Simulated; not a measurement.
# Ag15PdCa8, PBE: a self-consistent calculation at fixed positions

Program: an electronic-structure code (development build), plane waves with its own PAW datasets. The cell is a crystal's, with a point defect. It was generated, and needn't be a real material.

## Input

Lengths are in Å, energies in eV and positions fractional. Keys for the starting density, mixing and convergence are left out.

```yaml
crystal:
  lattice:
    - [-3.697956, 6.866473, 4.11517]
    - [10.529347, -2.325327, 3.674637]
    - [3.761265, 2.423536, -4.291059]
  atoms:
    - { symbol: Ag, position: [0.161561, 0.143219, 0.194168] }
    - { symbol: Ag, position: [0.14189, 0.636116, 0.632512] }
    - { symbol: Ag, position: [0.663743, 0.136247, 0.651766] }
    - { symbol: Ag, position: [0.67346, 0.634897, 0.168923] }
    - { symbol: Ag, position: [0.139899, 0.419727, 0.442466] }
    - { symbol: Ag, position: [0.187887, 0.974889, 0.940007] }
    - { symbol: Ag, position: [0.666162, 0.458096, 0.957511] }
    - { symbol: Ag, position: [0.65859, 0.922788, 0.475364] }
    - { symbol: Ag, position: [0.340697, 0.074779, 0.516268] }
    - { symbol: Ag, position: [0.320215, 0.549763, 0.044215] }
    - { symbol: Ag, position: [0.841398, 0.083309, 0.057083] }
    - { symbol: Ag, position: [0.814627, 0.57307, 0.548544] }
    - { symbol: Ag, position: [0.325754, 0.342207, 0.863054] }
    - { symbol: Pd, position: [0.362182, 0.85942, 0.389142] }
    - { symbol: Ag, position: [0.822603, 0.368841, 0.336372] }
    - { symbol: Ag, position: [0.82407, 0.871063, 0.86537] }
    - { symbol: Ca, position: [0.480576, 0.315474, 0.491151] }
    - { symbol: Ca, position: [0.447476, 0.824052, 0.960389] }
    - { symbol: Ca, position: [0.975653, 0.32064, 0.997856] }
    - { symbol: Ca, position: [0.930526, 0.812508, 0.485906] }
    - { symbol: Ca, position: [0.045565, 0.175001, 0.549333] }
    - { symbol: Ca, position: [0.049027, 0.680213, 0.001004] }
    - { symbol: Ca, position: [0.52694, 0.169563, 0.993996] }
    - { symbol: Ca, position: [0.576658, 0.673877, 0.52428] }
kpoints:
  mp_grid: { grid: [3, 2, 3], shift: [0.0, 0.0, 0.0] }
magnetization:
  spin_polarized: false
scf:
  occupations: { method: fermi_dirac }
  lower_state_search: "off"
hamiltonian:
  pseudopotentials: { kind: paw }
  xc: pbe
basis:
  ecutwfc: 420
```

## Result

- Free energy: -135364.7739 eV per cell, -5640.1989 eV per atom (its zero depends on the PAW datasets)
- Energy extrapolated to zero smearing: -135364.5611 eV per cell
- Valence electrons: 383
- k-points at the start of the run: 10
- Spin: not polarised

Electrons near each atom are the smooth valence density's integral over a sphere (radii in Å: Ag 1.40, Pd 1.40, Ca 1.40). The spheres may overlap, only waves up to 11 Å⁻¹ are summed, and the values aren't ionic charges.

| Atom | Electrons |
|---|---|
| Ag 1 | 18.33 |
| Ag 2 | 18.11 |
| Ag 3 | 18.17 |
| Ag 4 | 18.26 |
| Ag 5 | 18.16 |
| Ag 6 | 18.03 |
| Ag 7 | 18.16 |
| Ag 8 | 18.33 |
| Ag 9 | 18.32 |
| Ag 10 | 18.07 |
| Ag 11 | 18.21 |
| Ag 12 | 18.36 |
| Ag 13 | 18.11 |
| Pd 14 | 17.28 |
| Ag 15 | 18.15 |
| Ag 16 | 18.11 |
| Ca 17 | 8.57 |
| Ca 18 | 8.42 |
| Ca 19 | 8.59 |
| Ca 20 | 8.61 |
| Ca 21 | 8.56 |
| Ca 22 | 8.44 |
| Ca 23 | 8.49 |
| Ca 24 | 8.61 |

Long-wave Fourier components of the smooth valence density, as the integral over the cell of the density times exp(-iG·r), in electrons:

| h k l | d, Å | Re | Im |
|---|---|---|---|
| 0 1 0 | 10.310 | -0.14 | -8.38 |
| 1 0 0 | 7.945 | -1.12 | 7.23 |
| 1 -1 0 | 7.739 | 8.21 | -1.73 |
| 0 0 1 | 5.878 | -6.99 | -0.30 |
| 1 -1 -1 | 5.608 | 35.4 | 9.29 |
| 0 1 1 | 5.525 | -9.50 | -0.15 |
| 1 1 0 | 5.439 | -22.6 | -11.4 |
| 1 -2 0 | 5.244 | -0.30 | 8.71 |
| 1 0 -1 | 5.232 | 2.21 | -1.89 |
| 0 2 0 | 5.155 | 27.9 | -12.9 |
| 0 1 -1 | 4.771 | 2.39 | -15.8 |
| 1 -2 -1 | 4.669 | 2.19 | 0.33 |
| 1 0 1 | 4.342 | 3.52 | -9.36 |
| 0 2 1 | 4.248 | 10.3 | -3.24 |

This state isn't known to be the ground state.
